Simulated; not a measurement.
# Sr2Co2O6, r2SCAN: a self-consistent calculation at fixed positions

Program: an electronic-structure code (development build), plane waves with its own PAW datasets. The cell matches entry 1551939 of the Crystallography Open Database, at 0.966 times its volume per atom.

## Input

Lengths are in Å, energies in eV and positions fractional. Keys for the starting density, mixing and convergence are left out.

```yaml
crystal:
  lattice:
    - [7.57112108, 0.0, 0.0]
    - [0.0, 3.78556054, 0.0]
    - [0.0, 0.0, 3.78556054]
  atoms:
    - { symbol: Sr, position: [0.0, 0.0, 0.0] }
    - { symbol: Sr, position: [0.5, 0.0, 0.0] }
    - { symbol: Co, position: [0.25, 0.5, 0.5] }
    - { symbol: Co, position: [0.75, 0.5, 0.5] }
    - { symbol: O, position: [0.25, 0.5, 0.0] }
    - { symbol: O, position: [0.75, 0.5, 0.0] }
    - { symbol: O, position: [0.0, 0.5, 0.5] }
    - { symbol: O, position: [0.5, 0.5, 0.5] }
    - { symbol: O, position: [0.25, 0.0, 0.5] }
    - { symbol: O, position: [0.75, 0.0, 0.5] }
kpoints:
  mp_grid: { grid: [3, 5, 5], shift: [0.0, 0.0, 0.0] }
magnetization:
  spin_polarized: true
scf:
  occupations: { method: fermi_dirac }
hamiltonian:
  pseudopotentials: { kind: paw }
  xc: r2scan
basis:
  ecutwfc: 500
```

## Result

- Free energy: -20788.7099 eV per cell, -2078.8710 eV per atom (its zero depends on the PAW datasets)
- Energy extrapolated to zero smearing: -20788.6200 eV per cell
- Valence electrons: 90
- k-points at the start of the run: 12
- Spin: collinear
- Total spin moment of the cell: about 5.6 μB

Electrons near each atom are the smooth valence density's integral over a sphere (radii in Å: Sr 1.40, Co 1.39, O 0.95). The spheres may overlap, only waves up to 11 Å⁻¹ are summed, and the values aren't ionic charges. The spin moments are the program's own, from other spheres that don't overlap.

| Atom | Electrons | Spin moment, μB |
|---|---|---|
| Sr 1 | 8.09 | 0.01 |
| Sr 2 | 8.09 | 0.01 |
| Co 3 | 17.83 | 2.16 |
| Co 4 | 17.83 | 2.16 |
| O 5 | 5.70 | 0.15 |
| O 6 | 5.70 | 0.15 |
| O 7 | 5.70 | 0.18 |
| O 8 | 5.70 | 0.18 |
| O 9 | 5.70 | 0.15 |
| O 10 | 5.70 | 0.15 |

Long-wave Fourier components of the smooth valence density, as its integral over the cell times exp(-iG·r), in electrons:

| h k l | d, Å | Re | Im |
|---|---|---|---|
| 0 0 1 | 3.786 | -25.4 | 0.00 |
| 0 1 0 | 3.786 | -25.4 | 0.00 |
| 2 0 0 | 3.786 | -25.4 | 0.00 |
| 0 1 1 | 2.677 | 22.8 | 0.00 |
| 0 1 -1 | 2.677 | 22.8 | 0.00 |
| 2 0 1 | 2.677 | 22.8 | 0.00 |
| 2 0 -1 | 2.677 | 22.8 | 0.00 |
| 2 1 0 | 2.677 | 22.8 | 0.00 |
| 2 -1 0 | 2.677 | 22.8 | 0.00 |
| 2 1 1 | 2.186 | 5.72 | 0.00 |
| 2 1 -1 | 2.186 | 5.72 | 0.00 |
| 2 -1 1 | 2.186 | 5.72 | 0.00 |
| 2 -1 -1 | 2.186 | 5.72 | 0.00 |
| 0 0 2 | 1.893 | 38.7 | 0.00 |

This state isn't known to be the ground state.
